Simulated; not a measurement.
# Ga4Pd4Sr4, PBE: a self-consistent calculation at fixed positions

Program: an electronic-structure code (development build), plane waves with its own PAW datasets. The cell is a known structure type with other elements put in, then strained and with its atoms displaced. It was generated, and needn't be a real material.

## Input

Lengths are in Å, energies in eV and positions fractional. Keys for the starting density, mixing and convergence are left out.

```yaml
crystal:
  lattice:
    - [7.397462, -0.01515, -0.026317]
    - [-0.00945, 4.589588, 0.03587]
    - [-0.027947, 0.06107, 7.775287]
  atoms:
    - { symbol: Ga, position: [0.191054, 0.318242, 0.069013] }
    - { symbol: Ga, position: [0.349512, 0.699376, 0.583479] }
    - { symbol: Ga, position: [0.638825, 0.235229, 0.412419] }
    - { symbol: Ga, position: [0.829231, 0.664979, 0.942122] }
    - { symbol: Pd, position: [0.282512, 0.262871, 0.394858] }
    - { symbol: Pd, position: [0.191064, 0.753351, 0.91287] }
    - { symbol: Pd, position: [0.820658, 0.189384, 0.114417] }
    - { symbol: Pd, position: [0.768727, 0.815139, 0.573731] }
    - { symbol: Sr, position: [0.021867, 0.274184, 0.685108] }
    - { symbol: Sr, position: [0.481627, 0.791521, 0.18595] }
    - { symbol: Sr, position: [0.535921, 0.24857, 0.785688] }
    - { symbol: Sr, position: [0.023192, 0.793072, 0.339176] }
kpoints:
  mp_grid: { grid: [3, 4, 3], shift: [0.0, 0.0, 0.5] }
magnetization:
  spin_polarized: false
scf:
  occupations: { method: fermi_dirac }
  lower_state_search: "off"
hamiltonian:
  pseudopotentials: { kind: paw }
  xc: pbe
basis:
  ecutwfc: 420
```

## Result

- Free energy: -57206.0602 eV per cell, -4767.1717 eV per atom (its zero depends on the PAW datasets)
- Energy extrapolated to zero smearing: -57205.9333 eV per cell
- Valence electrons: 164
- k-points at the start of the run: 19
- Spin: not polarised

Electrons near each atom are the smooth valence density's integral over a sphere (radii in Å: Ga 1.40, Pd 1.40, Sr 1.40). The spheres may overlap, only waves up to 11 Å⁻¹ are summed, and the values aren't ionic charges.

| Atom | Electrons |
|---|---|
| Ga 1 | 12.16 |
| Ga 2 | 11.97 |
| Ga 3 | 12.05 |
| Ga 4 | 11.97 |
| Pd 5 | 17.41 |
| Pd 6 | 17.33 |
| Pd 7 | 17.27 |
| Pd 8 | 17.36 |
| Sr 9 | 8.18 |
| Sr 10 | 8.14 |
| Sr 11 | 8.12 |
| Sr 12 | 8.23 |

Long-wave Fourier components of the smooth valence density, as its integral over the cell times exp(-iG·r), in electrons:

| h k l | d, Å | Re | Im |
|---|---|---|---|
| 0 0 1 | 7.774 | -2.51 | -5.11 |
| 1 0 0 | 7.397 | 7.21 | -2.93 |
| 1 0 -1 | 5.378 | 20.9 | -4.57 |
| 1 0 1 | 5.340 | 19.5 | -0.09 |
| 0 1 0 | 4.589 | 0.68 | -1.50 |
| 0 1 1 | 3.979 | -32.3 | -3.99 |
| 0 1 -1 | 3.925 | 18.9 | 7.87 |
| 1 -1 0 | 3.907 | -0.16 | 8.03 |
| 1 1 0 | 3.893 | -0.79 | 18.9 |
| 0 0 2 | 3.887 | 27.6 | -0.53 |
| 2 0 0 | 3.699 | -39.9 | 6.73 |
| 1 -1 -1 | 3.515 | -22.5 | 1.38 |
| 1 1 1 | 3.494 | 8.33 | -9.59 |
| 1 1 -1 | 3.467 | 6.54 | -11.0 |

This state isn't known to be the ground state.
